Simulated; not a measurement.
# Li2La2Mo2Se8, PBEsol: a self-consistent calculation at fixed positions

Program: an electronic-structure code (development build), plane waves with its own PAW datasets. The cell is a known structure type with other elements put in, at an estimated volume. It was generated, and needn't be a real material.

## Input

Lengths are in Å, energies in eV and positions fractional. Keys for the starting density, mixing and convergence are left out.

```yaml
crystal:
  lattice:
    - [4.56234329, 0.0, 0.0]
    - [0.0, 4.56234329, 0.0]
    - [0.0, 0.0, 14.61539269]
  atoms:
    - { symbol: Li, position: [0.0, 0.0, 0.0] }
    - { symbol: Li, position: [0.5, 0.5, 0.0] }
    - { symbol: La, position: [0.0, 0.5, 0.3802] }
    - { symbol: La, position: [0.5, 0.0, 0.6198] }
    - { symbol: Mo, position: [0.0, 0.5, 0.795] }
    - { symbol: Mo, position: [0.5, 0.0, 0.205] }
    - { symbol: Se, position: [0.0, 0.0, 0.757] }
    - { symbol: Se, position: [0.5, 0.5, 0.757] }
    - { symbol: Se, position: [0.5, 0.5, 0.243] }
    - { symbol: Se, position: [0.0, 0.0, 0.243] }
    - { symbol: Se, position: [0.0, 0.5, 0.582] }
    - { symbol: Se, position: [0.5, 0.0, 0.418] }
    - { symbol: Se, position: [0.0, 0.5, 0.941] }
    - { symbol: Se, position: [0.5, 0.0, 0.059] }
kpoints:
  mp_grid: { grid: [4, 4, 2], shift: [0.5, 0.5, 0.5] }
magnetization:
  spin_polarized: false
scf:
  occupations: { method: fermi_dirac }
  lower_state_search: "off"
hamiltonian:
  pseudopotentials: { kind: paw }
  xc: pbesol
basis:
  ecutwfc: 420
```

## Result

- Free energy: -65927.4895 eV per cell, -4709.1064 eV per atom (its zero depends on the PAW datasets)
- Energy extrapolated to zero smearing: -65927.3320 eV per cell
- Valence electrons: 184
- k-points at the start of the run: 3
- Spin: not polarised

Electrons near each atom are the smooth valence density's integral over a sphere (radii in Å: Li 1.40, La 1.40, Mo 1.40, Se 1.40). The spheres may overlap, only waves up to 11 Å⁻¹ are summed, and the values aren't ionic charges.

| Atom | Electrons |
|---|---|
| Li 1 | 2.97 |
| Li 2 | 2.97 |
| La 3 | 8.20 |
| La 4 | 8.20 |
| Mo 5 | 13.37 |
| Mo 6 | 13.37 |
| Se 7 | 15.43 |
| Se 8 | 15.43 |
| Se 9 | 15.43 |
| Se 10 | 15.43 |
| Se 11 | 15.02 |
| Se 12 | 15.02 |
| Se 13 | 15.48 |
| Se 14 | 15.48 |

Long-wave Fourier components of the smooth valence density, as its integral over the cell times exp(-iG·r), in electrons:

| h k l | d, Å | Re | Im |
|---|---|---|---|
| 0 0 1 | 14.615 | 2.83 | 0.00 |
| 0 0 2 | 7.308 | -36.6 | 0.00 |
| 0 0 3 | 4.872 | 1.48 | 0.00 |
| 0 1 1 | 4.355 | 0.00 | -33.4 |
| 0 1 -1 | 4.355 | 0.00 | 33.4 |
| 1 0 1 | 4.355 | 0.00 | 33.4 |
| 1 0 -1 | 4.355 | 0.00 | -33.4 |
| 0 1 2 | 3.870 | 0.00 | -17.0 |
| 0 1 -2 | 3.870 | 0.00 | 17.0 |
| 1 0 2 | 3.870 | 0.00 | 17.0 |
| 1 0 -2 | 3.870 | 0.00 | -17.0 |
| 0 0 4 | 3.654 | 40.0 | 0.00 |
| 0 1 3 | 3.330 | 0.00 | -25.8 |
| 0 1 -3 | 3.330 | 0.00 | 25.8 |

This state isn't known to be the ground state.
